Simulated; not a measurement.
# GeFeO3, a composed functional: a self-consistent calculation at fixed positions

Program: an electronic-structure code (development build), plane waves with its own PAW datasets. The cell is a known structure type with other elements put in, at an estimated volume. It was generated, and needn't be a real material.

## Input

Lengths are in Å, energies in eV and positions fractional. Keys for the starting density, mixing and convergence are left out.

```yaml
crystal:
  lattice:
    - [3.5068817, 0.0, 0.0]
    - [0.0, 3.5068817, 0.0]
    - [0.0, 0.0, 4.31161181]
  atoms:
    - { symbol: Ge, position: [0.0, 0.0, 0.0] }
    - { symbol: Fe, position: [0.5, 0.5, 0.5668] }
    - { symbol: O, position: [0.5, 0.5, 0.2102] }
    - { symbol: O, position: [0.5, 0.0, 0.6889] }
    - { symbol: O, position: [0.0, 0.5, 0.6889] }
kpoints:
  mp_grid: { grid: [5, 5, 4], shift: [0.0, 0.0, 0.0] }
magnetization:
  spin_polarized: false
scf:
  occupations: { method: fermi_dirac, width: 0.0213 }
  lower_state_search: "off"
hamiltonian:
  pseudopotentials: { kind: paw }
  xc: { exchange: { pbe: 0.77, b88: 0.23 }, correlation: lyp }
basis:
  ecutwfc: 420
```

## Result

- Free energy: -10482.1786 eV per cell, -2096.4357 eV per atom (its zero depends on the PAW datasets)
- Energy extrapolated to zero smearing: -10482.1762 eV per cell
- Valence electrons: 48
- k-points at the start of the run: 18
- Spin: not polarised

Electrons near each atom are the smooth valence density's integral over a sphere (radii in Å: Ge 1.40, Fe 1.40, O 0.95). The spheres may overlap, only waves up to 11 Å⁻¹ are summed, and the values aren't ionic charges.

| Atom | Electrons |
|---|---|
| Ge 1 | 12.71 |
| Fe 2 | 18.41 |
| O 3 | 5.82 |
| O 4 | 5.77 |
| O 5 | 5.77 |

Long-wave Fourier components of the smooth valence density, as the integral over the cell of the density times exp(-iG·r), in electrons:

| h k l | d, Å | Re | Im |
|---|---|---|---|
| 0 0 1 | 4.312 | -3.49 | 9.95 |
| 0 1 0 | 3.507 | -6.62 | 0.00 |
| 1 0 0 | 3.507 | -6.62 | 0.00 |
| 0 1 1 | 2.721 | 17.8 | -0.34 |
| 0 1 -1 | 2.721 | 17.8 | 0.34 |
| 1 0 1 | 2.721 | 17.8 | -0.34 |
| 1 0 -1 | 2.721 | 17.8 | 0.34 |
| 1 1 0 | 2.480 | 14.6 | 0.00 |
| 1 -1 0 | 2.480 | 14.6 | 0.00 |
| 0 0 2 | 2.156 | 6.02 | -13.1 |
| 1 1 1 | 2.150 | 2.83 | -5.82 |
| 1 1 -1 | 2.150 | 2.83 | 5.82 |
| 1 -1 1 | 2.150 | 2.83 | -5.82 |
| 1 -1 -1 | 2.150 | 2.83 | 5.82 |

This state isn't known to be the ground state. Spin polarisation was switched off, and a magnetic state may lie much lower.
